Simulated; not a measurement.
# La2O6Mn2, r2SCAN +U: a self-consistent calculation at fixed positions

Program: an electronic-structure code (development build), plane waves with its own PAW datasets. The cell matches entry 1521791 of the Crystallography Open Database, at 1.025 times its volume per atom.

## Input

Lengths are in Å, energies in eV and positions fractional. Keys for the starting density, mixing and convergence are left out.

```yaml
crystal:
  lattice:
    - [2.78812709, 1.60972374, 4.49077496]
    - [-2.78812709, 1.60972374, 4.49077496]
    - [0.0, -3.21944748, 4.49077496]
  atoms:
    - { symbol: La, position: [0.25, 0.25, 0.25] }
    - { symbol: La, position: [0.75, 0.75, 0.75] }
    - { symbol: O, position: [0.7052, 0.7948, 0.25] }
    - { symbol: O, position: [0.25, 0.7052, 0.7948] }
    - { symbol: O, position: [0.7948, 0.25, 0.7052] }
    - { symbol: O, position: [0.2948, 0.2052, 0.75] }
    - { symbol: O, position: [0.75, 0.2948, 0.2052] }
    - { symbol: O, position: [0.2052, 0.75, 0.2948] }
    - { symbol: Mn, position: [0.0, 0.0, 0.0] }
    - { symbol: Mn, position: [0.5, 0.5, 0.5] }
kpoints:
  mp_grid: { grid: [4, 4, 4], shift: [0.0, 0.0, 0.0] }
magnetization:
  spin_polarized: true
scf:
  occupations: { method: fermi_dirac }
hamiltonian:
  pseudopotentials: { kind: paw }
  xc: r2scan
  hubbard:
    projectors: all-electron-ortho-atomic
    sites: [{ species: Mn, l: d, u_eff: 6.3 }]
basis:
  ecutwfc: 500
```

## Result

- Free energy: -23758.0200 eV per cell, -2375.8020 eV per atom (its zero depends on the PAW datasets)
- Energy extrapolated to zero smearing: -23757.9909 eV per cell
- Valence electrons: 88
- k-points at the start of the run: 36 (the crystal's symmetry wasn't imposed)
- Spin: collinear
- Total spin moment of the cell: about 8.0 μB

Electrons near each atom are the smooth valence density's integral over a sphere (radii in Å: La 1.40, O 0.95, Mn 1.40). The spheres may overlap, only waves up to 11 Å⁻¹ are summed, and the values aren't ionic charges. The spin moments are the program's own, from other spheres that don't overlap.

| Atom | Electrons | Spin moment, μB |
|---|---|---|
| La 1 | 8.09 | 0.01 |
| La 2 | 8.09 | 0.01 |
| O 3 | 5.75 | -0.10 |
| O 4 | 5.75 | -0.10 |
| O 5 | 5.75 | -0.10 |
| O 6 | 5.75 | -0.10 |
| O 7 | 5.75 | -0.10 |
| O 8 | 5.75 | -0.10 |
| Mn 9 | 15.16 | 3.71 |
| Mn 10 | 15.16 | 3.71 |

Long-wave Fourier components of the smooth valence density, as its integral over the cell times exp(-iG·r), in electrons:

| h k l | d, Å | Re | Im |
|---|---|---|---|
| 0 1 1 | 3.925 | 21.4 | 0.00 |
| 1 0 1 | 3.925 | 21.4 | 0.00 |
| 1 1 0 | 3.925 | 21.4 | 0.00 |
| 1 -1 0 | 2.788 | 17.2 | 0.00 |
| 0 1 -1 | 2.788 | 17.2 | 0.00 |
| 1 0 -1 | 2.788 | 17.2 | 0.00 |
| 1 2 1 | 2.763 | 18.4 | 0.00 |
| 2 1 1 | 2.763 | 18.4 | 0.00 |
| 1 1 2 | 2.763 | 18.4 | 0.00 |
| 0 2 1 | 2.369 | 8.21 | 0.00 |
| 2 0 1 | 2.369 | -8.21 | 0.00 |
| 0 1 2 | 2.369 | -8.21 | 0.00 |
| 1 0 2 | 2.369 | 8.21 | 0.00 |
| 1 2 0 | 2.369 | -8.21 | 0.00 |

This state isn't known to be the ground state.
